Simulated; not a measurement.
# PdCl4Tl2Mg2Ga4, a composed functional: a self-consistent calculation at fixed positions

Program: an electronic-structure code (development build), plane waves with its own PAW datasets. The cell is a stack of two films. It was generated, and needn't be a real material.

## Input

Lengths are in Å, energies in eV and positions fractional. Keys for the starting density, mixing and convergence are left out.

```yaml
crystal:
  lattice:
    - [7.473625, 0.221866, 0.007487]
    - [0.135284, 4.249724, -0.03729]
    - [0.012556, -0.102562, 11.230154]
  atoms:
    - { symbol: Pd, position: [0.761862, 0.737602, 0.222111] }
    - { symbol: Cl, position: [0.97911, 0.73177, 0.35233] }
    - { symbol: Cl, position: [0.986116, 0.714482, 0.082119] }
    - { symbol: Cl, position: [0.527448, 0.723075, 0.069171] }
    - { symbol: Cl, position: [0.530989, 0.705979, 0.347188] }
    - { symbol: Tl, position: [0.268713, 0.228242, 0.225624] }
    - { symbol: Tl, position: [0.744815, 0.22053, 0.532793] }
    - { symbol: Mg, position: [0.447218, 0.343757, 0.926072] }
    - { symbol: Mg, position: [0.957156, 0.305532, 0.924592] }
    - { symbol: Ga, position: [0.657369, 0.849634, 0.813275] }
    - { symbol: Ga, position: [0.153428, 0.250224, 0.718976] }
    - { symbol: Ga, position: [0.2496, 0.806188, 0.809441] }
    - { symbol: Ga, position: [0.773851, 0.322745, 0.723348] }
kpoints:
  mp_grid: { grid: [3, 4, 2], shift: [0.0, 0.0, 0.5] }
magnetization:
  spin_polarized: false
scf:
  occupations: { method: gaussian, width: 0.1092 }
  lower_state_search: "off"
hamiltonian:
  pseudopotentials: { kind: paw }
  xc: { exchange: r2scan, correlation: pbe }
basis:
  ecutwfc: 500
```

## Result

- Free energy: -53247.1029 eV per cell, -4095.9310 eV per atom (its zero depends on the PAW datasets)
- Energy extrapolated to zero smearing: -53247.0798 eV per cell
- Valence electrons: 144
- k-points at the start of the run: 12
- Spin: not polarised

Electrons near each atom are the smooth valence density's integral over a sphere (radii in Å: Pd 1.40, Cl 1.28, Tl 1.40, Mg 1.40, Ga 1.40). The spheres may overlap, only waves up to 11 Å⁻¹ are summed, and the values aren't ionic charges.

| Atom | Electrons |
|---|---|
| Pd 1 | 17.55 |
| Cl 2 | 6.33 |
| Cl 3 | 6.33 |
| Cl 4 | 6.31 |
| Cl 5 | 6.31 |
| Tl 6 | 11.11 |
| Tl 7 | 11.37 |
| Mg 8 | 8.85 |
| Mg 9 | 8.80 |
| Ga 10 | 11.97 |
| Ga 11 | 12.00 |
| Ga 12 | 12.05 |
| Ga 13 | 12.48 |

Long-wave Fourier components of the smooth valence density, as its integral over the cell times exp(-iG·r), in electrons:

| h k l | d, Å | Re | Im |
|---|---|---|---|
| 0 0 1 | 11.229 | 18.9 | 13.2 |
| 1 0 0 | 7.463 | 1.92 | 19.8 |
| 1 0 1 | 6.224 | 1.32 | -8.20 |
| 1 0 -1 | 6.207 | -9.28 | -12.5 |
| 0 0 2 | 5.614 | -40.0 | 11.0 |
| 1 0 2 | 4.493 | 3.04 | -3.66 |
| 1 0 -2 | 4.480 | -10.5 | 10.7 |
| 0 1 0 | 4.243 | -4.09 | -0.03 |
| 0 1 -1 | 3.993 | -31.5 | 6.57 |
| 0 1 1 | 3.946 | 23.3 | 14.1 |
| 1 1 0 | 3.790 | -15.0 | -13.7 |
| 0 0 3 | 3.743 | -13.2 | 2.14 |
| 2 0 0 | 3.731 | -27.3 | -5.04 |
| 1 1 -1 | 3.607 | -24.8 | -25.4 |

This state isn't known to be the ground state.
